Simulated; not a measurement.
# CoC2N2Se2, a composed functional: a self-consistent calculation at fixed positions

Program: an electronic-structure code (development build), plane waves with its own PAW datasets. The cell is a known structure type with other elements put in, at an estimated volume. It was generated, and needn't be a real material.

## Input

Lengths are in Å, energies in eV and positions fractional. Keys for the starting density, mixing and convergence are left out.

```yaml
crystal:
  lattice:
    - [0.0, 3.82253321, 0.0]
    - [5.43661069, -1.9112671, 0.0]
    - [1.7293982, 0.0, -6.086424]
  atoms:
    - { symbol: Co, position: [0.0, 0.0, 0.0] }
    - { symbol: C, position: [0.76443, 0.52886, 0.78138] }
    - { symbol: C, position: [0.23557, 0.47114, 0.21862] }
    - { symbol: "N", position: [0.86195, 0.7239, 0.82706] }
    - { symbol: "N", position: [0.13805, 0.2761, 0.17294] }
    - { symbol: Se, position: [0.61852, 0.23704, 0.73194] }
    - { symbol: Se, position: [0.38148, 0.76296, 0.26806] }
kpoints:
  mp_grid: { grid: [5, 4, 3], shift: [0.5, 0.5, 0.0] }
magnetization:
  spin_polarized: false
scf:
  occupations: { method: fermi_dirac }
  lower_state_search: "off"
hamiltonian:
  pseudopotentials: { kind: paw }
  xc: { exchange: r2scan, correlation: pbesol }
basis:
  ecutwfc: 500
```

## Result

- Free energy: -17377.7432 eV per cell, -2482.5347 eV per atom (its zero depends on the PAW datasets)
- Energy extrapolated to zero smearing: -17377.6606 eV per cell
- Valence electrons: 67
- k-points at the start of the run: 30
- Spin: not polarised

Electrons near each atom are the smooth valence density's integral over a sphere (radii in Å: Co 1.39, C 1.06, N 1.02, Se 1.40). The spheres may overlap, only waves up to 11 Å⁻¹ are summed, and the values aren't ionic charges.

| Atom | Electrons |
|---|---|
| Co 1 | 16.35 |
| C 2 | 4.86 |
| C 3 | 4.86 |
| N 4 | 5.33 |
| N 5 | 5.33 |
| Se 6 | 15.46 |
| Se 7 | 15.46 |

Long-wave Fourier components of the smooth valence density, as its integral over the cell times exp(-iG·r), in electrons:

| h k l | d, Å | Re | Im |
|---|---|---|---|
| 0 0 1 | 6.086 | 17.9 | 0.00 |
| 0 1 0 | 5.230 | 9.58 | 0.00 |
| 0 1 1 | 4.643 | 30.5 | 0.00 |
| 1 -1 0 | 3.590 | 1.35 | 0.00 |
| 1 0 0 | 3.590 | 1.35 | 0.00 |
| 0 1 -1 | 3.519 | -4.43 | 0.00 |
| 1 0 1 | 3.228 | -7.66 | 0.00 |
| 1 -1 -1 | 3.228 | -7.66 | 0.00 |
| 0 0 2 | 3.043 | -16.6 | 0.00 |
| 0 1 2 | 3.012 | 4.87 | 0.00 |
| 1 -1 1 | 2.973 | 39.6 | 0.00 |
| 1 0 -1 | 2.973 | 39.6 | 0.00 |
| 0 2 1 | 2.683 | 18.7 | 0.00 |
| 0 2 0 | 2.615 | -10.2 | 0.00 |

This state isn't known to be the ground state.
